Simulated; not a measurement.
# Cl4Lu4O16Bi8, r2SCAN: a self-consistent calculation at fixed positions

Program: an electronic-structure code (development build), plane waves with its own PAW datasets. The cell is a slab in vacuum. It was generated, and needn't be a real material.

## Input

Lengths are in Å, energies in eV and positions fractional. Keys for the starting density, mixing and convergence are left out.

```yaml
crystal:
  lattice:
    - [3.962587, 0.0, 0.0]
    - [0.136988, -9.576822, 0.0]
    - [0.0, 0.0, 27.080518]
  atoms:
    - { symbol: Cl, position: [0.004197, 0.396439, 0.078873] }
    - { symbol: Cl, position: [0.994351, 0.239116, 0.214446] }
    - { symbol: Cl, position: [0.978743, 0.078323, 0.349904] }
    - { symbol: Cl, position: [0.982239, 0.923104, 0.485074] }
    - { symbol: Lu, position: [0.996729, 0.992095, 0.012051] }
    - { symbol: Lu, position: [0.997953, 0.826528, 0.1451] }
    - { symbol: Lu, position: [0.991331, 0.668298, 0.282583] }
    - { symbol: Lu, position: [0.98699, 0.499228, 0.419016] }
    - { symbol: O, position: [0.491089, 0.695459, 0.124793] }
    - { symbol: O, position: [0.493165, 0.5399, 0.260869] }
    - { symbol: O, position: [0.498478, 0.377554, 0.397302] }
    - { symbol: O, position: [0.474075, 0.207648, 0.531265] }
    - { symbol: O, position: [0.99991, 0.776837, 0.059757] }
    - { symbol: O, position: [0.99251, 0.617508, 0.194599] }
    - { symbol: O, position: [0.993554, 0.457991, 0.328921] }
    - { symbol: O, position: [0.976541, 0.293042, 0.463768] }
    - { symbol: O, position: [0.487239, 0.111812, 0.031119] }
    - { symbol: O, position: [0.50073, 0.95185, 0.165424] }
    - { symbol: O, position: [0.478396, 0.792509, 0.303182] }
    - { symbol: O, position: [0.482425, 0.621561, 0.436457] }
    - { symbol: O, position: [0.996837, 0.033706, 0.099984] }
    - { symbol: O, position: [0.000714, 0.879266, 0.23404] }
    - { symbol: O, position: [0.984397, 0.706203, 0.371472] }
    - { symbol: O, position: [0.996448, 0.547076, 0.506435] }
    - { symbol: Bi, position: [0.497429, 0.669973, 0.040049] }
    - { symbol: Bi, position: [0.511298, 0.514192, 0.175192] }
    - { symbol: Bi, position: [0.490912, 0.347425, 0.311085] }
    - { symbol: Bi, position: [0.491215, 0.184587, 0.447108] }
    - { symbol: Bi, position: [0.490508, 0.144155, 0.116082] }
    - { symbol: Bi, position: [0.505763, 0.978674, 0.252299] }
    - { symbol: Bi, position: [0.478889, 0.818564, 0.386732] }
    - { symbol: Bi, position: [0.483341, 0.655492, 0.523201] }
kpoints:
  mp_grid: { grid: [5, 2, 1], shift: [0.0, 0.0, 0.0] }
magnetization:
  spin_polarized: false
scf:
  occupations: { method: fermi_dirac }
  lower_state_search: "off"
hamiltonian:
  pseudopotentials: { kind: paw }
  xc: r2scan
basis:
  ecutwfc: 500
```

## Result

- Free energy: -171710.1317 eV per cell, -5365.9416 eV per atom (its zero depends on the PAW datasets)
- Energy extrapolated to zero smearing: -171709.9636 eV per cell
- Valence electrons: 344
- k-points at the start of the run: 6
- Spin: not polarised

Electrons near each atom are the smooth valence density's integral over a sphere (radii in Å: Cl 1.28, Lu 1.40, O 0.95, Bi 1.40). The spheres may overlap, only waves up to 11 Å⁻¹ are summed, and the values aren't ionic charges.

| Atom | Electrons |
|---|---|
| Cl 1 | 6.17 |
| Cl 2 | 6.19 |
| Cl 3 | 6.19 |
| Cl 4 | 6.15 |
| Lu 5 | 22.64 |
| Lu 6 | 22.79 |
| Lu 7 | 22.77 |
| Lu 8 | 22.82 |
| O 9 | 5.68 |
| O 10 | 5.67 |
| O 11 | 5.67 |
| O 12 | 5.29 |
| O 13 | 5.66 |
| O 14 | 5.68 |
| O 15 | 5.67 |
| O 16 | 5.58 |
| O 17 | 5.60 |
| O 18 | 5.68 |
| O 19 | 5.70 |
| O 20 | 5.65 |
| O 21 | 5.69 |
| O 22 | 5.70 |
| O 23 | 5.68 |
| O 24 | 5.58 |
| Bi 25 | 12.62 |
| Bi 26 | 12.63 |
| Bi 27 | 12.58 |
| Bi 28 | 12.62 |
| Bi 29 | 12.59 |
| Bi 30 | 12.62 |
| Bi 31 | 12.59 |
| Bi 32 | 12.50 |

Long-wave Fourier components of the smooth valence density, as its integral over the cell times exp(-iG·r), in electrons:

| h k l | d, Å | Re | Im |
|---|---|---|---|
| 0 0 1 | 27.081 | -15.0 | -197 |
| 0 0 2 | 13.540 | 25.7 | -4.25 |
| 0 1 0 | 9.577 | -7.22 | 53.8 |
| 0 1 1 | 9.029 | 100 | 25.8 |
| 0 1 -1 | 9.029 | 21.5 | 3.08 |
| 0 0 3 | 9.027 | -10.7 | -55.7 |
| 0 1 2 | 7.819 | 29.0 | -56.8 |
| 0 1 -2 | 7.819 | -2.30 | 21.2 |
| 0 0 4 | 6.770 | 19.0 | -5.46 |
| 0 1 3 | 6.569 | -1.20 | -0.78 |
| 0 1 -3 | 6.569 | 20.2 | 0.67 |
| 0 1 4 | 5.528 | 22.3 | -6.82 |
| 0 1 -4 | 5.528 | -0.90 | 12.6 |
| 0 0 5 | 5.416 | -3.14 | -22.1 |

This state isn't known to be the ground state.
